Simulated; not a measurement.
# Cl4Se4Nb2, a composed functional: a self-consistent calculation at fixed positions

Program: an electronic-structure code (development build), plane waves with its own PAW datasets. The cell is a slab in vacuum. It was generated, and needn't be a real material.

## Input

Lengths are in Å, energies in eV and positions fractional. Keys for the starting density, mixing and convergence are left out.

```yaml
crystal:
  lattice:
    - [6.655506, 0.0, 0.0]
    - [-2.432737, -6.452834, 0.0]
    - [0.0, 0.0, 14.676502]
  atoms:
    - { symbol: Cl, position: [0.524678, 0.247151, 0.056988] }
    - { symbol: Cl, position: [0.226253, 0.87758, 0.185986] }
    - { symbol: Se, position: [0.470598, 0.831114, 0.35215] }
    - { symbol: Se, position: [0.772241, 0.469146, 0.277758] }
    - { symbol: Cl, position: [0.036698, 0.291573, 0.126237] }
    - { symbol: Cl, position: [0.697151, 0.828847, 0.120953] }
    - { symbol: Se, position: [0.863968, 0.997604, 0.34056] }
    - { symbol: Se, position: [0.383603, 0.26675, 0.304975] }
    - { symbol: Nb, position: [0.126032, 0.016271, 0.031088] }
    - { symbol: Nb, position: [0.608443, 0.059525, 0.221831] }
kpoints:
  mp_grid: { grid: [3, 3, 1], shift: [0.5, 0.5, 0.0] }
magnetization:
  spin_polarized: false
scf:
  occupations: { method: gaussian, width: 0.0107 }
  lower_state_search: "off"
hamiltonian:
  pseudopotentials: { kind: paw }
  xc:
    exchange: { pbe: { weight: 1.0, kappa: 0.547, mu: 0.2778 } }
    correlation: pbesol
basis:
  ecutwfc: 420
```

## Result

- Free energy: -35523.9638 eV per cell, -3552.3964 eV per atom (its zero depends on the PAW datasets)
- Energy extrapolated to zero smearing: -35523.9619 eV per cell
- Valence electrons: 118
- k-points at the start of the run: 5
- Spin: not polarised

Electrons near each atom are the smooth valence density's integral over a sphere (radii in Å: Cl 1.28, Se 1.40, Nb 1.40). The spheres may overlap, only waves up to 11 Å⁻¹ are summed, and the values aren't ionic charges.

| Atom | Electrons |
|---|---|
| Cl 1 | 6.15 |
| Cl 2 | 6.23 |
| Se 3 | 14.94 |
| Se 4 | 14.78 |
| Cl 5 | 6.12 |
| Cl 6 | 6.21 |
| Se 7 | 14.88 |
| Se 8 | 14.83 |
| Nb 9 | 10.96 |
| Nb 10 | 11.28 |

Long-wave Fourier components of the smooth valence density, as the integral over the cell of the density times exp(-iG·r), in electrons:

| h k l | d, Å | Re | Im |
|---|---|---|---|
| 0 0 1 | 14.677 | 7.26 | -89.1 |
| 0 0 2 | 7.338 | -35.3 | 12.6 |
| 0 1 0 | 6.453 | 32.3 | -12.0 |
| 1 0 0 | 6.228 | -15.6 | 11.5 |
| 0 1 1 | 5.907 | -3.07 | -27.0 |
| 0 1 -1 | 5.907 | 14.4 | 10.6 |
| 1 0 1 | 5.733 | 24.4 | 8.45 |
| 1 0 -1 | 5.733 | -5.03 | -24.2 |
| 1 -1 0 | 5.569 | 3.72 | -5.16 |
| 1 -1 1 | 5.207 | 2.08 | -9.39 |
| 1 -1 -1 | 5.207 | 5.94 | -14.9 |
| 0 0 3 | 4.892 | 37.8 | 4.15 |
| 0 1 2 | 4.846 | -0.92 | 7.60 |
| 0 1 -2 | 4.846 | 8.83 | 2.98 |

This state isn't known to be the ground state.
